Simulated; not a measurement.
# O2HgP2, a composed functional: a self-consistent calculation at fixed positions

Program: an electronic-structure code (development build), plane waves with its own PAW datasets. The cell is a known structure type with other elements put in, then strained and with its atoms displaced. It was generated, and needn't be a real material.

## Input

Lengths are in Å, energies in eV and positions fractional. Keys for the starting density, mixing and convergence are left out.

```yaml
crystal:
  lattice:
    - [-0.059379, 3.397616, 0.090915]
    - [3.684776, -0.059379, -0.092855]
    - [1.967564, 1.517489, -5.726239]
  atoms:
    - { symbol: O, position: [0.136556, 0.127471, 0.727514] }
    - { symbol: O, position: [0.864328, 0.859793, 0.272394] }
    - { symbol: Hg, position: [0.997203, 0.996104, 0.001262] }
    - { symbol: P, position: [0.353478, 0.346147, 0.324125] }
    - { symbol: P, position: [0.658577, 0.6628, 0.681507] }
kpoints:
  mp_grid: { grid: [6, 5, 3], shift: [0.5, 0.5, 0.5] }
magnetization:
  spin_polarized: false
scf:
  occupations: { method: gaussian, width: 0.0231 }
  lower_state_search: "off"
hamiltonian:
  pseudopotentials: { kind: paw }
  xc: { exchange: r2scan, correlation: pbesol }
basis:
  ecutwfc: 500
```

## Result

- Free energy: -16486.2026 eV per cell, -3297.2405 eV per atom (its zero depends on the PAW datasets)
- Energy extrapolated to zero smearing: -16486.2020 eV per cell
- Valence electrons: 42
- k-points at the start of the run: 45
- Spin: not polarised

Electrons near each atom are the smooth valence density's integral over a sphere (radii in Å: O 0.95, Hg 1.40, P 1.39). The spheres may overlap, only waves up to 11 Å⁻¹ are summed, and the values aren't ionic charges.

| Atom | Electrons |
|---|---|
| O 1 | 6.14 |
| O 2 | 6.18 |
| Hg 3 | 21.23 |
| P 4 | 3.90 |
| P 5 | 3.90 |

Long-wave Fourier components of the smooth valence density, as its integral over the cell times exp(-iG·r), in electrons:

| h k l | d, Å | Re | Im |
|---|---|---|---|
| 0 0 1 | 5.714 | 12.4 | -0.08 |
| 0 1 1 | 3.556 | 17.8 | 0.57 |
| 0 1 0 | 3.451 | 17.7 | 0.66 |
| 1 0 0 | 3.300 | 17.1 | 0.31 |
| 1 0 1 | 3.207 | 17.2 | 0.20 |
| 0 0 2 | 2.857 | 1.96 | -0.12 |
| 0 1 2 | 2.716 | 6.82 | -0.34 |
| 1 0 -1 | 2.602 | 6.28 | 0.25 |
| 0 1 -1 | 2.582 | 6.19 | 0.07 |
| 1 -1 0 | 2.534 | 20.4 | -0.43 |
| 1 0 2 | 2.471 | 5.53 | -0.09 |
| 1 1 1 | 2.456 | 19.8 | 0.48 |
| 1 -1 -1 | 2.383 | 8.15 | 0.05 |
| 1 1 0 | 2.259 | 7.92 | 0.39 |

This state isn't known to be the ground state.
